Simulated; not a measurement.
# TiWSe2, PBE0: a self-consistent calculation at fixed positions

Program: an electronic-structure code (development build), plane waves with its own PAW datasets. The cell is a known structure type with other elements put in, then strained and with its atoms displaced. It was generated, and needn't be a real material.

## Input

Lengths are in Å, energies in eV and positions fractional. Keys for the starting density, mixing and convergence are left out.

```yaml
crystal:
  lattice:
    - [1.741584, 2.997173, -0.030469]
    - [-1.799667, 3.030708, 0.036499]
    - [-1.912737, 1.028296, 7.16368]
  atoms:
    - { symbol: Ti, position: [0.995725, 0.005006, 0.993054], spin: 1.0 }
    - { symbol: W, position: [0.509766, 0.016881, 0.502649], spin: -1.0 }
    - { symbol: Se, position: [0.272136, 0.422112, 0.838546] }
    - { symbol: Se, position: [0.71079, 0.592126, 0.182304] }
kpoints:
  mp_grid: { grid: [6, 6, 3], shift: [0, 0, 0] }
magnetization:
  spin_polarized: true
scf:
  occupations: { method: fermi_dirac, width: 0.0105 }
hamiltonian:
  pseudopotentials: { kind: paw }
  xc: pbe0
basis:
  ecutwfc: 420
```

## Result

- Free energy: -23819.9119 eV per cell, -5954.9780 eV per atom (its zero depends on the PAW datasets)
- Energy extrapolated to zero smearing: -23819.9119 eV per cell
- Valence electrons: 58
- k-points at the start of the run: 56
- Spin: collinear
- Total spin moment of the cell: about -4.2 μB

Electrons near each atom are the smooth valence density's integral over a sphere (radii in Å: Ti 1.40, W 1.40, Se 1.40). The spheres may overlap, only waves up to 11 Å⁻¹ are summed, and the values aren't ionic charges. The spin moments are the program's own, from other spheres that don't overlap.

| Atom | Electrons | Spin moment, μB |
|---|---|---|
| Ti 1 | 11.70 | -0.60 |
| W 2 | 11.90 | -2.70 |
| Se 3 | 15.54 | 0.03 |
| Se 4 | 15.35 | 0.05 |

Long-wave Fourier components of the smooth valence density, as its integral over the cell times exp(-iG·r), in electrons:

| h k l | d, Å | Re | Im |
|---|---|---|---|
| 0 0 1 | 7.125 | 12.4 | -0.25 |
| 0 0 2 | 3.563 | 3.62 | 2.17 |
| 0 1 1 | 3.060 | 1.01 | 0.87 |
| 1 0 0 | 2.984 | -4.11 | 0.39 |
| 1 1 0 | 2.983 | -7.14 | 1.12 |
| 1 0 -1 | 2.936 | -6.13 | -2.90 |
| 0 1 0 | 2.932 | -4.23 | -0.15 |
| 1 1 1 | 2.901 | -7.07 | 0.18 |
| 0 1 2 | 2.706 | 31.0 | -3.71 |
| 1 1 -1 | 2.623 | 25.8 | -0.25 |
| 1 0 1 | 2.599 | 27.7 | -0.21 |
| 1 0 -2 | 2.508 | -13.0 | -2.72 |
| 1 1 2 | 2.465 | -10.7 | 3.01 |
| 0 1 -1 | 2.459 | -15.7 | -0.28 |

This state isn't known to be the ground state.
